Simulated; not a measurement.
# S4Ba4, r2SCAN: a self-consistent calculation at fixed positions

Program: an electronic-structure code (development build), plane waves with its own PAW datasets. The cell is a slab in vacuum. It was generated, and needn't be a real material.

## Input

Lengths are in Å, energies in eV and positions fractional. Keys for the starting density, mixing and convergence are left out.

```yaml
crystal:
  lattice:
    - [4.442865, 0.0, 0.0]
    - [-2.105791, -3.897564, 0.0]
    - [0.0, 0.0, 29.52647545]
  atoms:
    - { symbol: S, position: [0.726382, 0.224776, 0.34908543] }
    - { symbol: S, position: [0.053443, 0.878668, 0.47217648] }
    - { symbol: S, position: [0.387566, 0.566308, 0.59334289] }
    - { symbol: S, position: [0.701406, 0.161947, 0.71212277] }
    - { symbol: Ba, position: [0.080657, 0.927608, 0.28787723] }
    - { symbol: Ba, position: [0.415233, 0.560386, 0.40893604] }
    - { symbol: Ba, position: [0.72639, 0.207954, 0.52560586] }
    - { symbol: Ba, position: [0.031065, 0.855414, 0.65317198] }
kpoints:
  mp_grid: { grid: [5, 5, 1], shift: [0.0, 0.0, 0.0] }
magnetization:
  spin_polarized: false
scf:
  occupations: { method: fermi_dirac, width: 0.0753 }
  lower_state_search: "off"
hamiltonian:
  pseudopotentials: { kind: paw }
  xc: r2scan
efield:
  axis: 3
  dipole_correction: true
basis:
  ecutwfc: 500
```

## Result

- Free energy: -27495.2010 eV per cell, -3436.9001 eV per atom (its zero depends on the PAW datasets)
- Energy extrapolated to zero smearing: -27495.1008 eV per cell
- Valence electrons: 64
- k-points at the start of the run: 13
- Spin: not polarised

Electrons near each atom are the smooth valence density's integral over a sphere (radii in Å: S 1.32, Ba 1.40). The spheres may overlap, only waves up to 11 Å⁻¹ are summed, and the values aren't ionic charges.

| Atom | Electrons |
|---|---|
| S 1 | 5.37 |
| S 2 | 5.41 |
| S 3 | 5.33 |
| S 4 | 5.06 |
| Ba 5 | 7.34 |
| Ba 6 | 7.38 |
| Ba 7 | 7.38 |
| Ba 8 | 7.38 |

Long-wave Fourier components of the smooth valence density, as its integral over the cell times exp(-iG·r), in electrons:

| h k l | d, Å | Re | Im |
|---|---|---|---|
| 0 0 1 | 29.526 | -41.7 | -1.98 |
| 0 0 2 | 14.763 | 1.92 | 0.56 |
| 0 0 3 | 9.842 | 12.9 | 1.00 |
| 0 0 4 | 7.382 | -1.22 | 0.55 |
| 0 0 5 | 5.905 | -8.40 | -2.47 |
| 0 0 6 | 4.921 | 3.43 | 1.03 |
| 0 0 7 | 4.218 | 2.79 | 2.60 |
| 1 0 0 | 3.909 | 3.20 | 2.65 |
| 0 1 0 | 3.898 | 6.00 | 0.40 |
| 1 0 1 | 3.875 | -2.90 | -2.18 |
| 1 0 -1 | 3.875 | 2.83 | -0.53 |
| 0 1 1 | 3.864 | -0.65 | -0.58 |
| 0 1 -1 | 3.864 | -1.04 | -0.47 |
| 1 -1 0 | 3.810 | -0.88 | -2.87 |

This state isn't known to be the ground state.
